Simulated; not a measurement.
# Cs2ScF6Na, PBEsol with spin-orbit coupling: a self-consistent calculation at fixed positions

Program: an electronic-structure code (development build), plane waves with its own PAW datasets. The cell is a known structure type with other elements put in, at an estimated volume. It was generated, and needn't be a real material.

## Input

Lengths are in Å, energies in eV and positions fractional. Keys for the starting density, mixing and convergence are left out.

```yaml
crystal:
  lattice:
    - [0.0, 4.382488, 4.382488]
    - [4.382488, 0.0, 4.382488]
    - [4.382488, 4.382488, 0.0]
  atoms:
    - { symbol: Cs, position: [0.25, 0.25, 0.25] }
    - { symbol: Cs, position: [0.75, 0.75, 0.75] }
    - { symbol: Sc, position: [0.0, 0.0, 0.0] }
    - { symbol: F, position: [0.7658, 0.2342, 0.2342] }
    - { symbol: F, position: [0.2342, 0.7658, 0.2342] }
    - { symbol: F, position: [0.2342, 0.7658, 0.7658] }
    - { symbol: F, position: [0.7658, 0.2342, 0.7658] }
    - { symbol: F, position: [0.2342, 0.2342, 0.7658] }
    - { symbol: F, position: [0.7658, 0.7658, 0.2342] }
    - { symbol: Na, position: [0.5, 0.5, 0.5] }
kpoints:
  mp_grid: { grid: [4, 4, 4], shift: [0.0, 0.0, 0.0] }
magnetization:
  noncollinear: true
  spin_orbit: true
scf:
  occupations: { method: fermi_dirac, width: 0.0184 }
hamiltonian:
  pseudopotentials: { kind: paw_fr }
  xc: pbesol
basis:
  ecutwfc: 420
```

## Result

- Free energy: -19586.3921 eV per cell, -1958.6392 eV per atom (its zero depends on the PAW datasets)
- Energy extrapolated to zero smearing: -19586.3921 eV per cell
- Valence electrons: 80
- k-points at the start of the run: 8
- Spin: spinor wavefunctions, with every site's spin moment under 0.01 μB

Electrons near each atom are the smooth valence density's integral over a sphere (radii in Å: Cs 1.40, Sc 1.40, F 0.96, Na 1.40). The spheres may overlap, only waves up to 11 Å⁻¹ are summed, and the values aren't ionic charges.

| Atom | Electrons |
|---|---|
| Cs 1 | 6.70 |
| Cs 2 | 6.70 |
| Sc 3 | 10.05 |
| F 4 | 6.70 |
| F 5 | 6.70 |
| F 6 | 6.70 |
| F 7 | 6.70 |
| F 8 | 6.70 |
| F 9 | 6.70 |
| Na 10 | 8.39 |

Long-wave Fourier components of the smooth valence density, as its integral over the cell times exp(-iG·r), in electrons:

| h k l | d, Å | Re | Im |
|---|---|---|---|
| 0 0 1 | 5.061 | 4.59 | 0.00 |
| 0 1 0 | 5.061 | 4.59 | 0.00 |
| 1 0 0 | 5.061 | 4.59 | 0.00 |
| 1 1 1 | 5.061 | 4.59 | 0.00 |
| 0 1 1 | 4.383 | 18.1 | 0.00 |
| 1 0 1 | 4.383 | 18.1 | 0.00 |
| 1 1 0 | 4.383 | 18.1 | 0.00 |
| 0 1 -1 | 3.099 | 8.75 | 0.00 |
| 1 0 -1 | 3.099 | 8.75 | 0.00 |
| 1 1 2 | 3.099 | 8.75 | 0.00 |
| 1 2 1 | 3.099 | 8.75 | 0.00 |
| 1 -1 0 | 3.099 | 8.75 | 0.00 |
| 2 1 1 | 3.099 | 8.75 | 0.00 |
| 0 1 2 | 2.643 | -1.69 | 0.00 |

This state isn't known to be the ground state.
